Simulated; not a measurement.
# AgY, r2SCAN: a self-consistent calculation at fixed positions

Program: an electronic-structure code (development build), plane waves with its own PAW datasets. The cell is a known structure type with other elements put in, at an estimated volume. It was generated, and needn't be a real material.

## Input

Lengths are in Å, energies in eV and positions fractional. Keys for the starting density, mixing and convergence are left out.

```yaml
crystal:
  lattice:
    - [3.631186, 0.0, 0.0]
    - [0.0, 3.631186, 0.0]
    - [0.0, 0.0, 3.631186]
  atoms:
    - { symbol: Ag, position: [0.0, 0.0, 0.0] }
    - { symbol: "Y", position: [0.5, 0.5, 0.5] }
kpoints:
  mp_grid: { grid: [5, 5, 5], shift: [0.5, 0.5, 0.5] }
magnetization:
  spin_polarized: false
scf:
  occupations: { method: fermi_dirac }
  lower_state_search: "off"
hamiltonian:
  pseudopotentials: { kind: paw }
  xc: r2scan
basis:
  ecutwfc: 500
```

## Result

- Free energy: -11464.2971 eV per cell, -5732.1485 eV per atom (its zero depends on the PAW datasets)
- Energy extrapolated to zero smearing: -11464.2610 eV per cell
- Valence electrons: 30
- k-points at the start of the run: 10
- Spin: not polarised

Electrons near each atom are the smooth valence density's integral over a sphere (radii in Å: Ag 1.40, Y 1.40). The spheres may overlap, only waves up to 11 Å⁻¹ are summed, and the values aren't ionic charges.

| Atom | Electrons |
|---|---|
| Ag 1 | 18.15 |
| Y 2 | 8.79 |

Long-wave Fourier components of the smooth valence density, as its integral over the cell times exp(-iG·r), in electrons:

| h k l | d, Å | Re | Im |
|---|---|---|---|
| 0 0 1 | 3.631 | 7.99 | 0.00 |
| 0 1 0 | 3.631 | 7.99 | 0.00 |
| 1 0 0 | 3.631 | 7.99 | 0.00 |
| 0 1 1 | 2.568 | 15.3 | 0.00 |
| 0 1 -1 | 2.568 | 15.3 | 0.00 |
| 1 0 1 | 2.568 | 15.3 | 0.00 |
| 1 0 -1 | 2.568 | 15.3 | 0.00 |
| 1 1 0 | 2.568 | 15.3 | 0.00 |
| 1 -1 0 | 2.568 | 15.3 | 0.00 |
| 1 1 1 | 2.096 | 5.59 | 0.00 |
| 1 1 -1 | 2.096 | 5.59 | 0.00 |
| 1 -1 1 | 2.096 | 5.59 | 0.00 |
| 1 -1 -1 | 2.096 | 5.59 | 0.00 |
| 0 0 2 | 1.816 | 9.47 | 0.00 |

This state isn't known to be the ground state.
